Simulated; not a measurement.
# Na6O5Pb, PBE: a self-consistent calculation at fixed positions

Program: an electronic-structure code (development build), plane waves with its own PAW datasets. The cell is strained, with displaced atoms. It was generated, and needn't be a real material.

## Input

Lengths are in Å, energies in eV and positions fractional. Keys for the starting density, mixing and convergence are left out.

```yaml
crystal:
  lattice:
    - [0.006455, -0.019828, 5.701248]
    - [3.932318, -3.87013, 2.86889]
    - [3.902365, 3.846632, -2.859918]
  atoms:
    - { symbol: Na, position: [0.271904, 0.010707, 0.573634] }
    - { symbol: Na, position: [0.266627, 0.403352, 0.009594] }
    - { symbol: Na, position: [0.711587, 0.012017, 0.416334] }
    - { symbol: Na, position: [0.688732, 0.595851, 0.003442] }
    - { symbol: O, position: [0.004078, 0.265239, 0.255717] }
    - { symbol: O, position: [0.246074, 0.735707, 0.269816] }
    - { symbol: O, position: [0.998473, 0.709397, 0.725937] }
    - { symbol: O, position: [0.733736, 0.300599, 0.744166] }
    - { symbol: O, position: [0.433519, 0.01184, 0.990017] }
    - { symbol: Na, position: [0.781045, 0.510591, 0.511198] }
    - { symbol: Na, position: [0.240212, 0.489369, 0.497451] }
    - { symbol: Pb, position: [0.052883, 0.009994, 0.00648] }
kpoints:
  mp_grid: { grid: [4, 3, 4], shift: [0.0, 0.5, 0.5] }
magnetization:
  spin_polarized: false
scf:
  occupations: { method: fermi_dirac }
  lower_state_search: "off"
hamiltonian:
  pseudopotentials: { kind: paw }
  xc: pbe
basis:
  ecutwfc: 420
```

## Result

- Free energy: -23663.6061 eV per cell, -1971.9672 eV per atom (its zero depends on the PAW datasets)
- Energy extrapolated to zero smearing: -23663.6060 eV per cell
- Valence electrons: 98
- k-points at the start of the run: 24
- Spin: not polarised

Electrons near each atom are the smooth valence density's integral over a sphere (radii in Å: Na 1.40, O 0.95, Pb 1.40). The spheres may overlap, only waves up to 11 Å⁻¹ are summed, and the values aren't ionic charges.

| Atom | Electrons |
|---|---|
| Na 1 | 8.50 |
| Na 2 | 8.51 |
| Na 3 | 8.37 |
| Na 4 | 8.50 |
| O 5 | 5.70 |
| O 6 | 5.61 |
| O 7 | 5.60 |
| O 8 | 5.62 |
| O 9 | 5.60 |
| Na 10 | 8.66 |
| Na 11 | 8.58 |
| Pb 12 | 12.28 |

Long-wave Fourier components of the smooth valence density, as the integral over the cell of the density times exp(-iG·r), in electrons:

| h k l | d, Å | Re | Im |
|---|---|---|---|
| 0 1 0 | 5.507 | -0.60 | -2.13 |
| 0 0 1 | 5.474 | 0.87 | -0.69 |
| 1 1 0 | 4.615 | 1.90 | -7.00 |
| 1 0 -1 | 4.605 | 5.51 | -4.31 |
| 1 1 -1 | 4.597 | 4.66 | -5.79 |
| 1 0 0 | 4.566 | 10.6 | -6.49 |
| 0 1 1 | 3.917 | 4.21 | -3.47 |
| 0 1 -1 | 3.848 | 4.82 | 1.22 |
| 1 2 0 | 2.990 | 2.31 | -3.67 |
| 1 -1 -1 | 2.976 | -1.28 | -1.25 |
| 1 0 -2 | 2.974 | 0.03 | -2.95 |
| 1 1 1 | 2.970 | 1.49 | -6.72 |
| 1 2 -1 | 2.969 | -4.50 | -0.50 |
| 1 1 -2 | 2.956 | -3.09 | -5.49 |

This state isn't known to be the ground state.
